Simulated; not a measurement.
# Au4Ho2, r2SCAN: a self-consistent calculation at fixed positions

Program: an electronic-structure code (development build), plane waves with its own PAW datasets. The cell is a slab in vacuum. It was generated, and needn't be a real material.

## Input

Lengths are in Å, energies in eV and positions fractional. Keys for the starting density, mixing and convergence are left out.

```yaml
crystal:
  lattice:
    - [5.688345, 0.0, 0.0]
    - [2.843461, 4.926379, 0.0]
    - [0.0, 0.0, 19.94346361]
  atoms:
    - { symbol: Au, position: [0.66296, 0.686733, 0.4262048] }
    - { symbol: Au, position: [0.754521, 0.16482, 0.44140427] }
    - { symbol: Au, position: [0.202805, 0.72144, 0.4309501] }
    - { symbol: Au, position: [0.786749, 0.916724, 0.55056889] }
    - { symbol: Ho, position: [0.18821, 0.201647, 0.53665269] }
    - { symbol: Ho, position: [0.530712, 0.501309, 0.5737952] }
kpoints:
  mp_grid: { grid: [4, 4, 1], shift: [0.0, 0.0, 0.0] }
magnetization:
  spin_polarized: false
scf:
  occupations: { method: fermi_dirac }
hamiltonian:
  pseudopotentials: { kind: paw }
  xc: r2scan
efield:
  axis: 3
  dipole_correction: true
basis:
  ecutwfc: 500
```

## Result

- Free energy: -75308.8922 eV per cell, -12551.4820 eV per atom (its zero depends on the PAW datasets)
- Energy extrapolated to zero smearing: -75308.4583 eV per cell
- Valence electrons: 118
- k-points at the start of the run: 10
- Spin: not polarised

Electrons near each atom are the smooth valence density's integral over a sphere (radii in Å: Au 1.40, Ho 1.40). The spheres may overlap, only waves up to 11 Å⁻¹ are summed, and the values aren't ionic charges.

| Atom | Electrons |
|---|---|
| Au 1 | 17.82 |
| Au 2 | 17.94 |
| Au 3 | 17.88 |
| Au 4 | 17.90 |
| Ho 5 | 18.85 |
| Ho 6 | 18.89 |

Long-wave Fourier components of the smooth valence density, as its integral over the cell times exp(-iG·r), in electrons:

| h k l | d, Å | Re | Im |
|---|---|---|---|
| 0 0 1 | 19.944 | -108 | -3.25 |
| 0 0 2 | 9.972 | 80.4 | 4.98 |
| 0 0 3 | 6.648 | -43.1 | -4.19 |
| 0 0 4 | 4.986 | 4.92 | 0.75 |
| 1 0 0 | 4.927 | -9.86 | 17.0 |
| 0 1 0 | 4.926 | 0.83 | 8.08 |
| 1 1 0 | 4.926 | 17.5 | 2.86 |
| 1 0 1 | 4.783 | 10.6 | -18.2 |
| 1 0 -1 | 4.783 | 5.44 | -11.7 |
| 0 1 1 | 4.783 | 7.05 | -7.02 |
| 0 1 -1 | 4.783 | -11.2 | -4.85 |
| 1 1 1 | 4.782 | -15.7 | -6.49 |
| 1 1 -1 | 4.782 | -14.2 | 0.82 |
| 1 0 2 | 4.417 | -7.80 | 15.0 |

This state isn't known to be the ground state.
